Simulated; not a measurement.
# Ti2Ge4, HSE06: a self-consistent calculation at fixed positions

Program: an electronic-structure code (development build), plane waves with its own PAW datasets. The cell is strained, with displaced atoms. It was generated, and needn't be a real material.

## Input

Lengths are in Å, energies in eV and positions fractional. Keys for the starting density, mixing and convergence are left out.

```yaml
crystal:
  lattice:
    - [0.005347, 2.440787, 4.181669]
    - [-0.002472, -2.457017, 4.191168]
    - [4.306111, 2.455792, -0.003268]
  atoms:
    - { symbol: Ti, position: [0.009795, 0.996039, 0.973643], spin: 1.0 }
    - { symbol: Ti, position: [0.251587, 0.226243, 0.490471], spin: 1.0 }
    - { symbol: Ge, position: [0.653274, 0.344189, 0.663177] }
    - { symbol: Ge, position: [0.348142, 0.660531, 0.327863] }
    - { symbol: Ge, position: [0.600638, 0.916925, 0.852812] }
    - { symbol: Ge, position: [0.904554, 0.604839, 0.17837] }
kpoints:
  mp_grid: { grid: [3, 3, 3], shift: [0, 0, 0] }
magnetization:
  spin_polarized: true
scf:
  occupations: { method: fermi_dirac }
hamiltonian:
  pseudopotentials: { kind: paw }
  xc: hse06
basis:
  ecutwfc: 420
```

## Result

The hybrid ran on the mesh above. Its free energy and density were then corrected to a 5×5×4 mesh, by adding the change that a PBE run showed between the two meshes.

- Free energy: -22183.4191 eV per cell, -3697.2365 eV per atom (its zero depends on the PAW datasets)
- Valence electrons: 80
- k-points at the start of the run: 14
- Spin: collinear, with every site's spin moment under 0.01 μB

Electrons near each atom are the smooth valence density's integral over a sphere (radii in Å: Ti 1.40, Ge 1.40). The spheres may overlap, only waves up to 11 Å⁻¹ are summed, and the values aren't ionic charges.

| Atom | Electrons |
|---|---|
| Ti 1 | 11.20 |
| Ti 2 | 11.20 |
| Ge 3 | 13.27 |
| Ge 4 | 13.33 |
| Ge 5 | 13.34 |
| Ge 6 | 13.29 |

Long-wave Fourier components of the smooth valence density, as its integral over the cell times exp(-iG·r), in electrons:

| h k l | d, Å | Re | Im |
|---|---|---|---|
| 0 0 1 | 4.302 | 0.44 | -0.50 |
| 1 1 0 | 4.186 | 0.15 | -0.13 |
| 0 1 -1 | 3.803 | -1.95 | -1.32 |
| 0 1 0 | 3.796 | -1.11 | 3.95 |
| 1 0 1 | 3.794 | -2.13 | 0.75 |
| 1 0 0 | 3.784 | -3.77 | 3.47 |
| 1 1 1 | 3.001 | -6.17 | 4.25 |
| 1 1 -1 | 2.999 | -4.24 | -0.57 |
| 1 -1 1 | 2.449 | 0.15 | 2.52 |
| 0 1 -2 | 2.377 | 24.5 | -25.3 |
| 1 0 2 | 2.376 | 19.4 | -19.5 |
| 0 1 1 | 2.372 | 23.9 | 23.4 |
| 1 0 -1 | 2.369 | 21.3 | 20.5 |
| 1 2 -1 | 2.338 | -0.76 | 1.27 |

This state isn't known to be the ground state.
